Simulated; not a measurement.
# In6U2, r2SCAN +U: a self-consistent calculation at fixed positions

Program: an electronic-structure code (development build), plane waves with its own PAW datasets. The cell matches entry 1538102 of the Crystallography Open Database, at 1.024 times its volume per atom.

## Input

Lengths are in Å, energies in eV and positions fractional. Keys for the starting density, mixing and convergence are left out.

```yaml
crystal:
  lattice:
    - [4.6314336, 0.0, 0.0]
    - [0.0, 4.6314336, 0.0]
    - [0.0, 0.0, 9.2628672]
  atoms:
    - { symbol: In, position: [0.0, 0.5, 0.25] }
    - { symbol: In, position: [0.0, 0.5, 0.75] }
    - { symbol: In, position: [0.5, 0.0, 0.25] }
    - { symbol: In, position: [0.5, 0.0, 0.75] }
    - { symbol: In, position: [0.5, 0.5, 0.0] }
    - { symbol: In, position: [0.5, 0.5, 0.5] }
    - { symbol: U, position: [0.0, 0.0, 0.0] }
    - { symbol: U, position: [0.0, 0.0, 0.5] }
kpoints:
  mp_grid: { grid: [4, 4, 2], shift: [0.0, 0.0, 0.0] }
magnetization:
  spin_polarized: true
scf:
  occupations: { method: gaussian, width: 0.0218 }
hamiltonian:
  pseudopotentials: { kind: paw }
  xc: r2scan
  hubbard:
    projectors: all-electron-ortho-atomic
    sites: [{ species: U, l: f, u_eff: 5.28 }]
basis:
  ecutwfc: 500
```

## Result

- Free energy: -61869.6818 eV per cell, -7733.7102 eV per atom (its zero depends on the PAW datasets)
- Energy extrapolated to zero smearing: -61869.6801 eV per cell
- Valence electrons: 106
- k-points at the start of the run: 20 (the crystal's symmetry wasn't imposed)
- Spin: collinear
- Total spin moment of the cell: about 0.0 μB

Electrons near each atom are the smooth valence density's integral over a sphere (radii in Å: In 1.40, U 1.40). The spheres may overlap, only waves up to 11 Å⁻¹ are summed, and the values aren't ionic charges. The spin moments are the program's own, from other spheres that don't overlap.

| Atom | Electrons | Spin moment, μB |
|---|---|---|
| In 1 | 11.52 | 0.00 |
| In 2 | 11.52 | 0.00 |
| In 3 | 11.52 | 0.00 |
| In 4 | 11.52 | 0.00 |
| In 5 | 11.52 | -0.02 |
| In 6 | 11.52 | 0.02 |
| U 7 | 10.96 | -2.89 |
| U 8 | 10.96 | 2.89 |

Long-wave Fourier components of the smooth valence density, as the integral over the cell of the density times exp(-iG·r), in electrons:

| h k l | d, Å | Re | Im |
|---|---|---|---|
| 0 0 2 | 4.631 | -1.76 | 0.00 |
| 0 1 0 | 4.631 | -1.74 | 0.00 |
| 1 0 0 | 4.631 | -1.74 | 0.00 |
| 0 1 2 | 3.275 | -3.77 | 0.00 |
| 0 1 -2 | 3.275 | -3.77 | 0.00 |
| 1 0 2 | 3.275 | -3.77 | 0.00 |
| 1 0 -2 | 3.275 | -3.77 | 0.00 |
| 1 1 0 | 3.275 | -3.77 | 0.00 |
| 1 -1 0 | 3.275 | -3.77 | 0.00 |
| 1 1 2 | 2.674 | 49.6 | 0.00 |
| 1 1 -2 | 2.674 | 49.6 | 0.00 |
| 1 -1 2 | 2.674 | 49.6 | 0.00 |
| 1 -1 -2 | 2.674 | 49.6 | 0.00 |
| 0 0 4 | 2.316 | 41.1 | 0.00 |

This state isn't known to be the ground state. An open f shell has many self-consistent states, and a run often ends in a higher one.
